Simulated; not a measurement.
# Pb2F2Cl2, a composed functional: a self-consistent calculation at fixed positions

Program: an electronic-structure code (development build), plane waves with its own PAW datasets. The cell is a slab in vacuum. It was generated, and needn't be a real material.

## Input

Lengths are in Å, energies in eV and positions fractional. Keys for the starting density, mixing and convergence are left out.

```yaml
crystal:
  lattice:
    - [11.203353, 0.0, 0.0]
    - [-0.002687, 4.112243, 0.0]
    - [0.0, 0.0, 18.41970765]
  atoms:
    - { symbol: Pb, position: [0.307004, 0.255905, 0.4734497] }
    - { symbol: Pb, position: [0.987055, 0.723573, 0.52444563] }
    - { symbol: F, position: [0.215451, 0.739092, 0.53853774] }
    - { symbol: F, position: [0.07306, 0.240373, 0.46146227] }
    - { symbol: Cl, position: [0.777537, 0.236095, 0.49298344] }
    - { symbol: Cl, position: [0.499755, 0.743966, 0.5081696] }
kpoints:
  mp_grid: { grid: [2, 5, 1], shift: [0.5, 0.5, 0.0] }
magnetization:
  spin_polarized: false
scf:
  occupations: { method: gaussian, width: 0.171 }
  lower_state_search: "off"
hamiltonian:
  pseudopotentials: { kind: paw }
  xc: { exchange: r2scan, correlation: pbe }
efield:
  axis: 3
  dipole_correction: true
basis:
  ecutwfc: 500
```

## Result

- Free energy: -27627.6942 eV per cell, -4604.6157 eV per atom (its zero depends on the PAW datasets)
- Energy extrapolated to zero smearing: -27627.6942 eV per cell
- Valence electrons: 56
- k-points at the start of the run: 5
- Spin: not polarised

Electrons near each atom are the smooth valence density's integral over a sphere (radii in Å: Pb 1.40, F 0.96, Cl 1.28). The spheres may overlap, only waves up to 11 Å⁻¹ are summed, and the values aren't ionic charges.

| Atom | Electrons |
|---|---|
| Pb 1 | 11.63 |
| Pb 2 | 11.63 |
| F 3 | 6.69 |
| F 4 | 6.69 |
| Cl 5 | 6.13 |
| Cl 6 | 6.13 |

Long-wave Fourier components of the smooth valence density, as its integral over the cell times exp(-iG·r), in electrons:

| h k l | d, Å | Re | Im |
|---|---|---|---|
| 0 0 1 | 18.420 | -54.3 | -0.12 |
| 1 0 0 | 11.203 | 10.4 | -14.1 |
| 1 0 1 | 9.572 | -10.9 | 14.6 |
| 1 0 -1 | 9.572 | -9.15 | 12.5 |
| 0 0 2 | 9.210 | 49.6 | 0.22 |
| 1 0 2 | 7.114 | 10.5 | -13.9 |
| 1 0 -2 | 7.114 | 7.28 | -10.1 |
| 0 0 3 | 6.140 | -42.6 | -0.28 |
| 2 0 0 | 5.602 | 0.83 | 2.91 |
| 1 0 3 | 5.384 | -9.40 | 12.2 |
| 1 0 -3 | 5.384 | -5.05 | 6.98 |
| 2 0 1 | 5.359 | -0.46 | -1.86 |
| 2 0 -1 | 5.359 | -1.24 | -3.98 |
| 2 0 2 | 4.786 | 0.18 | 0.95 |

This state isn't known to be the ground state.
